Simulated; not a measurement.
# TlLu, PBE: a self-consistent calculation at fixed positions

Program: an electronic-structure code (development build), plane waves with its own PAW datasets. The cell is a known structure type with other elements put in, at an estimated volume. It was generated, and needn't be a real material.

## Input

Lengths are in Å, energies in eV and positions fractional. Keys for the starting density, mixing and convergence are left out.

```yaml
crystal:
  lattice:
    - [3.641057, 0.0, 0.0]
    - [0.0, 3.641057, 0.0]
    - [0.0, 0.0, 3.641057]
  atoms:
    - { symbol: Tl, position: [0.0, 0.0, 0.0] }
    - { symbol: Lu, position: [0.5, 0.5, 0.5] }
kpoints:
  mp_grid: { grid: [5, 5, 5], shift: [0.0, 0.0, 0.0] }
magnetization:
  spin_polarized: false
scf:
  occupations: { method: tetrahedron }
  lower_state_search: "off"
hamiltonian:
  pseudopotentials: { kind: paw }
  xc: pbe
basis:
  ecutwfc: 420
```

## Result

- Free energy: -26176.9454 eV per cell, -13088.4727 eV per atom (its zero depends on the PAW datasets)
- Valence electrons: 38
- k-points at the start of the run: 10
- Spin: not polarised

Electrons near each atom are the smooth valence density's integral over a sphere (radii in Å: Tl 1.40, Lu 1.40). The spheres may overlap, only waves up to 11 Å⁻¹ are summed, and the values aren't ionic charges.

| Atom | Electrons |
|---|---|
| Tl 1 | 11.52 |
| Lu 2 | 22.86 |

Long-wave Fourier components of the smooth valence density, as its integral over the cell times exp(-iG·r), in electrons:

| h k l | d, Å | Re | Im |
|---|---|---|---|
| 0 0 1 | 3.641 | -10.6 | 0.00 |
| 0 1 0 | 3.641 | -10.6 | 0.00 |
| 1 0 0 | 3.641 | -10.6 | 0.00 |
| 0 1 1 | 2.575 | 21.2 | 0.00 |
| 0 1 -1 | 2.575 | 21.2 | 0.00 |
| 1 0 1 | 2.575 | 21.2 | 0.00 |
| 1 0 -1 | 2.575 | 21.2 | 0.00 |
| 1 1 0 | 2.575 | 21.2 | 0.00 |
| 1 -1 0 | 2.575 | 21.2 | 0.00 |
| 1 1 1 | 2.102 | -9.15 | 0.00 |
| 1 1 -1 | 2.102 | -9.15 | 0.00 |
| 1 -1 1 | 2.102 | -9.15 | 0.00 |
| 1 -1 -1 | 2.102 | -9.15 | 0.00 |
| 0 0 2 | 1.821 | 14.4 | 0.00 |

This state isn't known to be the ground state.
